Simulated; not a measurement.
# Lu2Sr2Cu2S6, r2SCAN: a self-consistent calculation at fixed positions

Program: an electronic-structure code (development build), plane waves with its own PAW datasets. The cell is strained, with displaced atoms. It was generated, and needn't be a real material.

## Input

Lengths are in Å, energies in eV and positions fractional. Keys for the starting density, mixing and convergence are left out.

```yaml
crystal:
  lattice:
    - [3.83419, 0.046934, 0.036568]
    - [1.839389, -6.237643, 0.113488]
    - [-0.093691, 0.147332, -9.847606]
  atoms:
    - { symbol: Lu, position: [0.99401, 0.983616, 0.010649] }
    - { symbol: Lu, position: [0.014186, 0.999983, 0.521361] }
    - { symbol: Sr, position: [0.723328, 0.511406, 0.73914] }
    - { symbol: Sr, position: [0.263832, 0.494551, 0.260485] }
    - { symbol: Cu, position: [0.479878, 0.106411, 0.769795] }
    - { symbol: Cu, position: [0.534321, 0.920409, 0.252391] }
    - { symbol: S, position: [0.387128, 0.288766, 0.919825] }
    - { symbol: S, position: [0.668307, 0.727798, 0.424668] }
    - { symbol: S, position: [0.631447, 0.744673, 0.076695] }
    - { symbol: S, position: [0.354877, 0.247127, 0.570334] }
    - { symbol: S, position: [0.062807, 0.845159, 0.728083] }
    - { symbol: S, position: [0.852023, 0.158011, 0.24223] }
kpoints:
  mp_grid: { grid: [5, 3, 2], shift: [0.0, 0.0, 0.5] }
magnetization:
  spin_polarized: false
scf:
  occupations: { method: fermi_dirac }
  lower_state_search: "off"
hamiltonian:
  pseudopotentials: { kind: paw }
  xc: r2scan
basis:
  ecutwfc: 500
```

## Result

- Free energy: -55314.3173 eV per cell, -4609.5264 eV per atom (its zero depends on the PAW datasets)
- Energy extrapolated to zero smearing: -55314.3173 eV per cell
- Valence electrons: 144
- k-points at the start of the run: 15
- Spin: not polarised

Electrons near each atom are the smooth valence density's integral over a sphere (radii in Å: Lu 1.40, Sr 1.40, Cu 1.40, S 1.32). The spheres may overlap, only waves up to 11 Å⁻¹ are summed, and the values aren't ionic charges.

| Atom | Electrons |
|---|---|
| Lu 1 | 23.00 |
| Lu 2 | 23.23 |
| Sr 3 | 8.09 |
| Sr 4 | 8.10 |
| Cu 5 | 19.49 |
| Cu 6 | 19.36 |
| S 7 | 5.97 |
| S 8 | 5.63 |
| S 9 | 5.77 |
| S 10 | 5.68 |
| S 11 | 5.66 |
| S 12 | 5.60 |

Long-wave Fourier components of the smooth valence density, as the integral over the cell of the density times exp(-iG·r), in electrons:

| h k l | d, Å | Re | Im |
|---|---|---|---|
| 0 0 1 | 9.843 | 0.29 | 1.34 |
| 0 1 0 | 6.258 | 61.8 | 0.12 |
| 0 1 -1 | 5.355 | -17.5 | 0.53 |
| 0 1 1 | 5.209 | 20.5 | -0.14 |
| 0 0 2 | 4.921 | -4.41 | -5.14 |
| 0 1 -2 | 3.927 | 15.4 | 10.1 |
| 0 1 2 | 3.812 | 21.8 | -2.31 |
| 1 0 0 | 3.691 | 1.84 | 2.49 |
| 1 1 0 | 3.639 | 6.71 | 7.05 |
| 1 0 -1 | 3.467 | -6.21 | 1.00 |
| 1 0 1 | 3.445 | 0.77 | 3.90 |
| 1 1 -1 | 3.444 | 7.14 | 2.52 |
| 1 1 1 | 3.383 | -7.79 | 8.55 |
| 0 0 3 | 3.281 | -1.58 | 4.74 |

This state isn't known to be the ground state.
